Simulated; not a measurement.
# Os2Cr6, BLYP with spin-orbit coupling: a self-consistent calculation at fixed positions

Program: an electronic-structure code (development build), plane waves with its own PAW datasets. The cell is strained, with displaced atoms. It was generated, and needn't be a real material.

## Input

Lengths are in Å, energies in eV and positions fractional. Keys for the starting density, mixing and convergence are left out.

```yaml
crystal:
  lattice:
    - [4.813294, 0.09716, 0.152005]
    - [0.09716, 4.652608, 0.065206]
    - [0.152005, 0.065206, 4.856369]
  atoms:
    - { symbol: Os, position: [0.956658, 0.071121, 0.999148] }
    - { symbol: Os, position: [0.509937, 0.536212, 0.515315] }
    - { symbol: Cr, position: [0.24241, 0.995818, 0.532117] }
    - { symbol: Cr, position: [0.484424, 0.7626, 0.022167] }
    - { symbol: Cr, position: [0.730864, 0.979814, 0.52682] }
    - { symbol: Cr, position: [0.483672, 0.225049, 0.049075] }
    - { symbol: Cr, position: [0.036629, 0.522661, 0.77351] }
    - { symbol: Cr, position: [0.002261, 0.45575, 0.233554] }
kpoints:
  mp_grid: { grid: [4, 4, 4], shift: [0.0, 0.0, 0.5] }
magnetization:
  noncollinear: true
  spin_orbit: true
scf:
  occupations: { method: fermi_dirac }
hamiltonian:
  pseudopotentials: { kind: paw_fr }
  xc: blyp
basis:
  ecutwfc: 420
```

## Result

- Free energy: -43184.5238 eV per cell, -5398.0655 eV per atom (its zero depends on the PAW datasets)
- Energy extrapolated to zero smearing: -43184.3570 eV per cell
- Valence electrons: 116
- k-points at the start of the run: 32
- Spin: spinor wavefunctions, with every site's spin moment under 0.01 μB

Electrons near each atom are the smooth valence density's integral over a sphere (radii in Å: Os 1.40, Cr 1.40). The spheres may overlap, only waves up to 11 Å⁻¹ are summed, and the values aren't ionic charges.

| Atom | Electrons |
|---|---|
| Os 1 | 15.30 |
| Os 2 | 15.05 |
| Cr 3 | 13.74 |
| Cr 4 | 13.77 |
| Cr 5 | 13.81 |
| Cr 6 | 13.96 |
| Cr 7 | 13.86 |
| Cr 8 | 14.02 |

Long-wave Fourier components of the smooth valence density, as its integral over the cell times exp(-iG·r), in electrons:

| h k l | d, Å | Re | Im |
|---|---|---|---|
| 0 0 1 | 4.848 | 2.75 | 0.35 |
| 1 0 0 | 4.803 | -1.50 | -1.11 |
| 0 1 0 | 4.649 | 2.32 | -2.24 |
| 1 0 1 | 3.523 | 5.85 | 3.00 |
| 1 1 0 | 3.409 | -3.66 | -4.31 |
| 0 1 1 | 3.399 | -7.34 | -5.90 |
| 0 1 -1 | 3.313 | 5.12 | -9.74 |
| 1 0 -1 | 3.311 | 1.45 | -3.34 |
| 1 -1 0 | 3.276 | -4.36 | 11.9 |
| 1 1 1 | 2.875 | -6.14 | 2.43 |
| 1 -1 1 | 2.745 | -5.97 | 5.56 |
| 1 1 -1 | 2.710 | 1.18 | -0.87 |
| 1 -1 -1 | 2.684 | -6.69 | 3.58 |
| 0 0 2 | 2.424 | 27.6 | -13.3 |

This state isn't known to be the ground state.
